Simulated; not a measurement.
# C4H8Cl4F4, BLYP: a self-consistent calculation at fixed positions

Program: an electronic-structure code (development build), plane waves with its own PAW datasets. The cell is strained, with displaced atoms. It was generated, and needn't be a real material.

## Input

Lengths are in Å, energies in eV and positions fractional. Keys for the starting density, mixing and convergence are left out.

```yaml
crystal:
  lattice:
    - [6.909872, 4.112285, 0.055978]
    - [-6.997353, 4.255023, 0.037493]
    - [-1.605119, 0.070281, 4.814315]
  atoms:
    - { symbol: C, position: [0.526094, 0.336541, 0.345509] }
    - { symbol: C, position: [0.028363, 0.832537, 0.349145] }
    - { symbol: C, position: [0.097691, 0.283727, 0.654917] }
    - { symbol: C, position: [0.586747, 0.772616, 0.642539] }
    - { symbol: H, position: [0.381286, 0.228909, 0.297846] }
    - { symbol: H, position: [0.887472, 0.730449, 0.293793] }
    - { symbol: H, position: [0.975416, 0.120984, 0.709899] }
    - { symbol: H, position: [0.482107, 0.627041, 0.704396] }
    - { symbol: H, position: [0.581591, 0.317863, 0.578806] }
    - { symbol: H, position: [0.081615, 0.818873, 0.574821] }
    - { symbol: H, position: [0.067892, 0.332386, 0.42838] }
    - { symbol: H, position: [0.563784, 0.827818, 0.431473] }
    - { symbol: Cl, position: [0.680171, 0.308247, 0.164346] }
    - { symbol: Cl, position: [0.178072, 0.807771, 0.17872] }
    - { symbol: Cl, position: [0.065834, 0.420878, 0.843546] }
    - { symbol: Cl, position: [0.563202, 0.93134, 0.819556] }
    - { symbol: F, position: [0.026625, 0.00784, 0.249751] }
    - { symbol: F, position: [0.518492, 0.512031, 0.257693] }
    - { symbol: F, position: [0.269464, 0.28407, 0.730003] }
    - { symbol: F, position: [0.760261, 0.775695, 0.736918] }
kpoints:
  mp_grid: { grid: [3, 3, 4], shift: [0.0, 0.0, 0.0] }
magnetization:
  spin_polarized: false
scf:
  occupations: { method: fermi_dirac }
  lower_state_search: "off"
hamiltonian:
  pseudopotentials: { kind: paw }
  xc: blyp
basis:
  ecutwfc: 420
```

## Result

- Free energy: -8715.7352 eV per cell, -435.7868 eV per atom (its zero depends on the PAW datasets)
- Energy extrapolated to zero smearing: -8715.7352 eV per cell
- Valence electrons: 80
- k-points at the start of the run: 19
- Spin: not polarised

Electrons near each atom are the smooth valence density's integral over a sphere (radii in Å: C 1.06, H 0.66, Cl 1.28, F 0.96). The spheres may overlap, only waves up to 11 Å⁻¹ are summed, and the values aren't ionic charges.

| Atom | Electrons |
|---|---|
| C 1 | 4.48 |
| C 2 | 4.71 |
| C 3 | 4.70 |
| C 4 | 4.77 |
| H 5 | 0.87 |
| H 6 | 0.92 |
| H 7 | 0.73 |
| H 8 | 0.87 |
| H 9 | 0.81 |
| H 10 | 0.86 |
| H 11 | 0.86 |
| H 12 | 0.95 |
| Cl 13 | 6.26 |
| Cl 14 | 6.36 |
| Cl 15 | 6.31 |
| Cl 16 | 6.25 |
| F 17 | 6.81 |
| F 18 | 6.78 |
| F 19 | 6.86 |
| F 20 | 6.85 |

Long-wave Fourier components of the smooth valence density, as its integral over the cell times exp(-iG·r), in electrons:

| h k l | d, Å | Re | Im |
|---|---|---|---|
| 0 1 0 | 7.106 | -0.44 | 0.01 |
| 1 0 0 | 7.025 | -0.52 | -0.61 |
| 1 -1 0 | 6.599 | 17.2 | 0.54 |
| 0 0 1 | 4.816 | -2.42 | -0.21 |
| 1 -1 -1 | 4.649 | 14.8 | -0.39 |
| 0 1 1 | 4.389 | 0.31 | -0.88 |
| 1 0 -1 | 4.280 | 1.51 | 1.17 |
| 1 1 0 | 4.182 | 0.12 | 1.38 |
| 1 -2 0 | 3.914 | -1.11 | -0.97 |
| 2 -1 0 | 3.874 | -0.19 | -0.95 |
| 1 0 1 | 3.722 | 0.43 | -0.40 |
| 0 1 -1 | 3.678 | -0.51 | -0.69 |
| 1 -2 -1 | 3.590 | 0.93 | -0.12 |
| 0 2 0 | 3.553 | -10.9 | 21.7 |

This state isn't known to be the ground state.
